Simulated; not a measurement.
# O2C3H6Br2, PBE: a self-consistent calculation at fixed positions

Program: an electronic-structure code (development build), plane waves with its own PAW datasets. The system is an isolated atom, molecule or cluster in a periodic box.

## Input

Lengths are in Å, energies in eV and positions fractional. Keys for the starting density, mixing and convergence are left out.

```yaml
crystal:
  lattice:
    - [15.637679, 0.0, 0.0]
    - [0.0, 14.792346, 0.0]
    - [0.0, 0.0, 14.918142]
  atoms:
    - { symbol: O, position: [0.618236759, 0.45384686, 0.567432221] }
    - { symbol: C, position: [0.587918511, 0.435180055, 0.482012912] }
    - { symbol: O, position: [0.549636751, 0.50512905, 0.438649521] }
    - { symbol: C, position: [0.459948892, 0.51315173, 0.44503184] }
    - { symbol: C, position: [0.428264124, 0.510280032, 0.542294608] }
    - { symbol: H, position: [0.626448132, 0.409750977, 0.601963543] }
    - { symbol: H, position: [0.635685657, 0.405556594, 0.443402718] }
    - { symbol: H, position: [0.534524103, 0.385133669, 0.494154917] }
    - { symbol: H, position: [0.445225376, 0.579283255, 0.426578472] }
    - { symbol: Br, position: [0.394154369, 0.424941462, 0.381886063] }
    - { symbol: H, position: [0.45270566, 0.44905337, 0.578621521] }
    - { symbol: H, position: [0.364314343, 0.510591341, 0.549616091] }
    - { symbol: Br, position: [0.479690418, 0.614866331, 0.618113937] }
kpoints:
  mp_grid: { grid: [1, 1, 1], shift: [0.0, 0.0, 0.0] }
magnetization:
  spin_polarized: false
scf:
  occupations: { method: fermi_dirac, width: 0.0236 }
  lower_state_search: "off"
hamiltonian:
  pseudopotentials: { kind: paw }
  xc: pbe
basis:
  ecutwfc: 420
```

## Result

- Free energy: -7547.0962 eV per cell, -580.5459 eV per atom (its zero depends on the PAW datasets)
- Energy extrapolated to zero smearing: -7547.0962 eV per cell
- Valence electrons: 44
- k-points at the start of the run: 1
- Spin: not polarised

Electrons near each atom are the smooth valence density's integral over a sphere (radii in Å: O 0.95, C 1.06, H 0.66, Br 1.40). The spheres may overlap, only waves up to 11 Å⁻¹ are summed, and the values aren't ionic charges.

| Atom | Electrons |
|---|---|
| O 1 | 6.14 |
| C 2 | 5.20 |
| O 3 | 6.03 |
| C 4 | 4.69 |
| C 5 | 4.41 |
| H 6 | 1.45 |
| H 7 | 0.96 |
| H 8 | 0.86 |
| H 9 | 0.95 |
| Br 10 | 6.21 |
| H 11 | 0.84 |
| H 12 | 0.99 |
| Br 13 | 6.05 |

Long-wave Fourier components of the smooth valence density, as its integral over the cell times exp(-iG·r), in electrons:

| h k l | d, Å | Re | Im |
|---|---|---|---|
| 1 0 0 | 15.638 | -37.5 | 0.48 |
| 0 0 1 | 14.918 | -37.5 | 0.02 |
| 0 1 0 | 14.792 | -39.2 | -2.38 |
| 1 0 1 | 10.794 | 29.2 | -1.69 |
| 1 0 -1 | 10.794 | 34.6 | -1.19 |
| 1 1 0 | 10.746 | 35.0 | 0.14 |
| 1 -1 0 | 10.746 | 31.6 | -1.63 |
| 0 1 1 | 10.504 | 29.7 | 3.17 |
| 0 1 -1 | 10.504 | 37.6 | 1.89 |
| 1 1 1 | 8.720 | -24.4 | 1.68 |
| 1 1 -1 | 8.720 | -36.4 | -1.21 |
| 1 -1 1 | 8.720 | -28.0 | 0.38 |
| 1 -1 -1 | 8.720 | -25.7 | 5.16 |
| 2 0 0 | 7.819 | 21.7 | -0.42 |

This state isn't known to be the ground state.
